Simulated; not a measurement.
# O6Au4, PBE: a self-consistent calculation at fixed positions

Program: an electronic-structure code (development build), plane waves with its own PAW datasets. The cell is strained, with displaced atoms. It was generated, and needn't be a real material.

## Input

Lengths are in Å, energies in eV and positions fractional. Keys for the starting density, mixing and convergence are left out.

```yaml
crystal:
  lattice:
    - [0.008903, -0.002629, 3.886292]
    - [-0.038143, -5.303687, 1.946749]
    - [6.467972, 0.05325, -1.928268]
  atoms:
    - { symbol: O, position: [0.789922, 0.004361, 0.989521] }
    - { symbol: O, position: [0.578568, 0.506213, 0.524539] }
    - { symbol: O, position: [0.947294, 0.551341, 0.177152] }
    - { symbol: O, position: [0.283988, 0.501265, 0.854154] }
    - { symbol: O, position: [0.482316, 0.03667, 0.298235] }
    - { symbol: O, position: [0.204605, 0.992088, 0.655405] }
    - { symbol: Au, position: [0.551944, 0.752644, 0.945254] }
    - { symbol: Au, position: [0.433377, 0.229401, 0.068629] }
    - { symbol: Au, position: [0.426998, 0.262723, 0.594709] }
    - { symbol: Au, position: [0.063898, 0.73448, 0.41362] }
kpoints:
  mp_grid: { grid: [5, 4, 3], shift: [0.5, 0.0, 0.0] }
magnetization:
  spin_polarized: false
scf:
  occupations: { method: fermi_dirac }
  lower_state_search: "off"
hamiltonian:
  pseudopotentials: { kind: paw }
  xc: pbe
basis:
  ecutwfc: 420
```

## Result

- Free energy: -55983.7185 eV per cell, -5598.3719 eV per atom (its zero depends on the PAW datasets)
- Energy extrapolated to zero smearing: -55983.7128 eV per cell
- Valence electrons: 112
- k-points at the start of the run: 31
- Spin: not polarised

Electrons near each atom are the smooth valence density's integral over a sphere (radii in Å: O 0.95, Au 1.40). The spheres may overlap, only waves up to 11 Å⁻¹ are summed, and the values aren't ionic charges.

| Atom | Electrons |
|---|---|
| O 1 | 5.92 |
| O 2 | 5.71 |
| O 3 | 5.73 |
| O 4 | 5.62 |
| O 5 | 5.57 |
| O 6 | 5.52 |
| Au 7 | 18.25 |
| Au 8 | 18.73 |
| Au 9 | 18.11 |
| Au 10 | 18.24 |

Long-wave Fourier components of the smooth valence density, as the integral over the cell of the density times exp(-iG·r), in electrons:

| h k l | d, Å | Re | Im |
|---|---|---|---|
| 0 0 1 | 6.472 | 3.85 | -0.64 |
| 0 1 0 | 5.302 | -0.34 | 0.99 |
| 0 1 -1 | 4.134 | 0.00 | 2.11 |
| 0 1 1 | 4.069 | 9.27 | -0.40 |
| 1 0 0 | 3.520 | -26.7 | -13.3 |
| 1 1 -1 | 3.515 | -22.3 | -18.2 |
| 1 1 0 | 3.512 | -13.5 | 26.0 |
| 1 0 -1 | 3.502 | -20.2 | 22.8 |
| 0 0 2 | 3.236 | 27.2 | -3.73 |
| 1 0 1 | 2.799 | -8.62 | -0.30 |
| 1 1 -2 | 2.788 | -1.52 | 0.59 |
| 1 1 1 | 2.785 | -3.74 | -0.65 |
| 0 1 -2 | 2.782 | 31.6 | 4.03 |
| 1 0 -2 | 2.772 | -10.3 | -8.68 |

This state isn't known to be the ground state.
